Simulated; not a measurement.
# Nd2Si4Be4Au3Hg6, PBE: a self-consistent calculation at fixed positions

Program: an electronic-structure code (development build), plane waves with its own PAW datasets. The cell is a stack of two films. It was generated, and needn't be a real material.

## Input

Lengths are in Å, energies in eV and positions fractional. Keys for the starting density, mixing and convergence are left out.

```yaml
crystal:
  lattice:
    - [4.324142, -0.08699, 0.009214]
    - [2.253913, -4.552751, 0.006415]
    - [0.041215, -0.00766, 19.911205]
  atoms:
    - { symbol: Nd, position: [0.407845, 0.695341, 0.093667] }
    - { symbol: Nd, position: [0.587159, 0.445406, 0.265853] }
    - { symbol: Si, position: [0.749834, 0.082325, 0.019965] }
    - { symbol: Si, position: [0.862163, 0.765676, 0.204155] }
    - { symbol: Si, position: [0.118247, 0.344217, 0.155638] }
    - { symbol: Si, position: [0.261445, 0.084232, 0.327282] }
    - { symbol: Be, position: [0.084519, 0.372668, 0.053257] }
    - { symbol: Be, position: [0.30863, 0.951375, 0.232059] }
    - { symbol: Be, position: [0.719783, 0.13066, 0.130705] }
    - { symbol: Be, position: [0.882563, 0.818488, 0.309806] }
    - { symbol: Au, position: [0.670876, 0.050338, 0.545838] }
    - { symbol: Au, position: [0.978762, 0.38118, 0.738076] }
    - { symbol: Au, position: [0.356326, 0.701859, 0.948693] }
    - { symbol: Hg, position: [0.694047, 0.042231, 0.401558] }
    - { symbol: Hg, position: [0.940578, 0.414277, 0.591581] }
    - { symbol: Hg, position: [0.407002, 0.667193, 0.789702] }
    - { symbol: Hg, position: [0.333978, 0.702902, 0.489445] }
    - { symbol: Hg, position: [0.726028, 0.088643, 0.695992] }
    - { symbol: Hg, position: [0.965501, 0.372702, 0.905015] }
kpoints:
  mp_grid: { grid: [5, 4, 1], shift: [0.5, 0.5, 0.0] }
magnetization:
  spin_polarized: false
scf:
  occupations: { method: fermi_dirac }
  lower_state_search: "off"
hamiltonian:
  pseudopotentials: { kind: paw }
  xc: pbe
basis:
  ecutwfc: 420
```

## Result

- Free energy: -139897.4341 eV per cell, -7363.0228 eV per atom (its zero depends on the PAW datasets)
- Energy extrapolated to zero smearing: -139896.8854 eV per cell
- Valence electrons: 229
- k-points at the start of the run: 10
- Spin: not polarised

Electrons near each atom are the smooth valence density's integral over a sphere (radii in Å: Nd 1.40, Si 1.40, Be 1.31, Au 1.40, Hg 1.40). The spheres may overlap, only waves up to 11 Å⁻¹ are summed, and the values aren't ionic charges.

| Atom | Electrons |
|---|---|
| Nd 1 | 11.74 |
| Nd 2 | 11.79 |
| Si 3 | 3.14 |
| Si 4 | 3.95 |
| Si 5 | 3.88 |
| Si 6 | 3.64 |
| Be 7 | 1.93 |
| Be 8 | 2.52 |
| Be 9 | 2.21 |
| Be 10 | 2.36 |
| Au 11 | 17.78 |
| Au 12 | 18.05 |
| Au 13 | 17.83 |
| Hg 14 | 18.80 |
| Hg 15 | 18.53 |
| Hg 16 | 18.62 |
| Hg 17 | 18.50 |
| Hg 18 | 18.69 |
| Hg 19 | 18.58 |

Long-wave Fourier components of the smooth valence density, as its integral over the cell times exp(-iG·r), in electrons:

| h k l | d, Å | Re | Im |
|---|---|---|---|
| 0 0 1 | 19.911 | -21.3 | 38.9 |
| 0 0 2 | 9.956 | 7.70 | 1.64 |
| 0 0 3 | 6.637 | -6.09 | 2.53 |
| 0 0 4 | 4.978 | 21.2 | 8.81 |
| 0 1 0 | 4.506 | -17.6 | 0.09 |
| 0 1 1 | 4.396 | -18.0 | -1.81 |
| 0 1 -1 | 4.395 | -43.4 | 33.4 |
| 0 1 2 | 4.106 | 0.49 | 18.9 |
| 0 1 -2 | 4.104 | 24.5 | 22.7 |
| 0 0 5 | 3.982 | -19.3 | 37.0 |
| 1 1 0 | 3.960 | 28.6 | -13.8 |
| 1 1 1 | 3.887 | 28.6 | -39.4 |
| 1 1 -1 | 3.881 | -10.2 | -29.5 |
| 1 0 0 | 3.837 | -11.2 | 19.4 |

This state isn't known to be the ground state.
